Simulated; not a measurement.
# BiO8Cr2Tl, PBE +U: a self-consistent calculation at fixed positions

Program: an electronic-structure code (development build), plane waves with its own PAW datasets. The cell is a known structure type with other elements put in, then strained and with its atoms displaced. It was generated, and needn't be a real material.

## Input

Lengths are in Å, energies in eV and positions fractional. Keys for the starting density, mixing and convergence are left out.

```yaml
crystal:
  lattice:
    - [0.064274, 5.275294, -0.018524]
    - [5.226646, 0.064274, -0.115101]
    - [2.779679, 2.691385, -6.232843]
  atoms:
    - { symbol: Bi, position: [0.505149, 0.487484, 0.008785] }
    - { symbol: O, position: [0.200555, 0.329644, 0.848185] }
    - { symbol: O, position: [0.66149, 0.034724, 0.166625] }
    - { symbol: O, position: [0.936381, 0.838932, 0.848344] }
    - { symbol: O, position: [0.168404, 0.798834, 0.148625] }
    - { symbol: Cr, position: [0.010953, 0.007607, 0.996811] }
    - { symbol: O, position: [0.788732, 0.407738, 0.6621] }
    - { symbol: O, position: [0.607994, 0.459772, 0.327551] }
    - { symbol: O, position: [0.55505, 0.930944, 0.661149] }
    - { symbol: O, position: [0.06697, 0.195369, 0.341739] }
    - { symbol: Tl, position: [0.256728, 0.744649, 0.497038] }
    - { symbol: Cr, position: [0.765915, 0.265817, 0.481647] }
kpoints:
  mp_grid: { grid: [4, 4, 3], shift: [0.5, 0.0, 0.0] }
magnetization:
  spin_polarized: true
scf:
  occupations: { method: fermi_dirac }
hamiltonian:
  pseudopotentials: { kind: paw }
  xc: pbe
  hubbard:
    projectors: all-electron-ortho-atomic
    sites: [{ species: Cr, l: d, u_eff: 2.07 }]
basis:
  ecutwfc: 420
```

## Result

- Free energy: -35127.9721 eV per cell, -2927.3310 eV per atom (its zero depends on the PAW datasets)
- Energy extrapolated to zero smearing: -35127.9343 eV per cell
- Valence electrons: 104
- k-points at the start of the run: 24
- Spin: collinear
- Total spin moment of the cell: about 0.2 μB

Electrons near each atom are the smooth valence density's integral over a sphere (radii in Å: Bi 1.40, O 0.95, Cr 1.40, Tl 1.40). The spheres may overlap, only waves up to 11 Å⁻¹ are summed, and the values aren't ionic charges. The spin moments are the program's own, from other spheres that don't overlap.

| Atom | Electrons | Spin moment, μB |
|---|---|---|
| Bi 1 | 12.36 | 0.00 |
| O 2 | 5.64 | -0.03 |
| O 3 | 5.56 | -0.03 |
| O 4 | 5.55 | -0.03 |
| O 5 | 5.65 | -0.02 |
| Cr 6 | 15.49 | 0.22 |
| O 7 | 5.55 | 0.00 |
| O 8 | 5.67 | 0.00 |
| O 9 | 5.55 | -0.01 |
| O 10 | 5.67 | 0.00 |
| Tl 11 | 11.12 | -0.01 |
| Cr 12 | 15.72 | 0.01 |

Long-wave Fourier components of the smooth valence density, as its integral over the cell times exp(-iG·r), in electrons:

| h k l | d, Å | Re | Im |
|---|---|---|---|
| 0 0 1 | 6.162 | 2.48 | -2.33 |
| 0 1 1 | 4.885 | 4.15 | 4.96 |
| 1 0 1 | 4.860 | 3.94 | -5.47 |
| 1 0 0 | 4.838 | 4.51 | 6.35 |
| 0 1 0 | 4.734 | 3.24 | -6.28 |
| 1 1 1 | 3.756 | -0.93 | 0.12 |
| 1 -1 0 | 3.667 | 0.77 | -0.22 |
| 0 1 2 | 3.299 | 8.93 | -7.52 |
| 1 1 2 | 3.260 | 35.9 | -0.56 |
| 1 0 2 | 3.251 | 7.22 | 8.56 |
| 1 0 -1 | 3.231 | 6.01 | -10.3 |
| 1 -1 -1 | 3.188 | 36.4 | -2.99 |
| 0 1 -1 | 3.162 | 9.09 | 7.30 |
| 1 1 0 | 3.158 | 34.0 | -3.14 |

This state isn't known to be the ground state.
